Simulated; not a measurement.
# O6Li6Te, PBE: a self-consistent calculation at fixed positions

Program: an electronic-structure code (development build), plane waves with its own PAW datasets. The cell is strained, with displaced atoms. It was generated, and needn't be a real material.

## Input

Lengths are in Å, energies in eV and positions fractional. Keys for the starting density, mixing and convergence are left out.

```yaml
crystal:
  lattice:
    - [4.062118, 2.266817, 2.215538]
    - [-4.098522, 2.278524, 2.266106]
    - [-0.008064, -4.705762, 2.398811]
  atoms:
    - { symbol: O, position: [0.914053, 0.229098, 0.286495] }
    - { symbol: O, position: [0.387903, 0.964108, 0.249563] }
    - { symbol: O, position: [0.2202, 0.289338, 0.905311] }
    - { symbol: O, position: [0.110074, 0.798529, 0.664542] }
    - { symbol: O, position: [0.692416, 0.069243, 0.786832] }
    - { symbol: O, position: [0.800651, 0.69474, 0.066638] }
    - { symbol: Li, position: [0.599295, 0.258756, 0.084519] }
    - { symbol: Li, position: [0.066995, 0.593659, 0.288849] }
    - { symbol: Li, position: [0.304111, 0.096008, 0.604321] }
    - { symbol: Li, position: [0.428383, 0.710334, 0.922157] }
    - { symbol: Li, position: [0.934732, 0.455669, 0.68285] }
    - { symbol: Li, position: [0.738705, 0.927926, 0.430738] }
    - { symbol: Te, position: [0.005412, 0.998324, 0.96311] }
kpoints:
  mp_grid: { grid: [4, 4, 4], shift: [0.0, 0.0, 0.5] }
magnetization:
  spin_polarized: false
scf:
  occupations: { method: fermi_dirac }
  lower_state_search: "off"
hamiltonian:
  pseudopotentials: { kind: paw }
  xc: pbe
basis:
  ecutwfc: 420
```

## Result

- Free energy: -11618.9291 eV per cell, -893.7638 eV per atom (its zero depends on the PAW datasets)
- Energy extrapolated to zero smearing: -11618.9291 eV per cell
- Valence electrons: 70
- k-points at the start of the run: 32
- Spin: not polarised

Electrons near each atom are the smooth valence density's integral over a sphere (radii in Å: O 0.95, Li 1.40, Te 1.40). The spheres may overlap, only waves up to 11 Å⁻¹ are summed, and the values aren't ionic charges.

| Atom | Electrons |
|---|---|
| O 1 | 5.72 |
| O 2 | 5.61 |
| O 3 | 5.89 |
| O 4 | 5.79 |
| O 5 | 5.82 |
| O 6 | 5.75 |
| Li 7 | 3.98 |
| Li 8 | 3.77 |
| Li 9 | 4.10 |
| Li 10 | 3.35 |
| Li 11 | 3.38 |
| Li 12 | 3.57 |
| Te 13 | 15.42 |

Long-wave Fourier components of the smooth valence density, as its integral over the cell times exp(-iG·r), in electrons:

| h k l | d, Å | Re | Im |
|---|---|---|---|
| 0 0 1 | 5.012 | 17.6 | 2.97 |
| 0 1 0 | 4.893 | 21.2 | -1.13 |
| 1 0 0 | 4.834 | 17.2 | 0.71 |
| 1 -1 0 | 4.080 | 2.91 | -0.72 |
| 0 1 -1 | 4.045 | 6.29 | -4.08 |
| 1 0 -1 | 4.033 | 1.84 | -1.25 |
| 1 -1 -1 | 3.175 | 15.2 | -3.96 |
| 1 -1 1 | 3.154 | 16.2 | 5.61 |
| 0 1 1 | 3.131 | 4.20 | 1.06 |
| 1 0 1 | 3.105 | 8.03 | 4.51 |
| 1 1 -1 | 3.053 | 12.0 | -4.13 |
| 1 1 0 | 3.028 | 1.67 | 0.68 |
| 0 0 2 | 2.506 | -1.19 | 3.37 |
| 1 0 -2 | 2.502 | 2.37 | -1.06 |

This state isn't known to be the ground state.
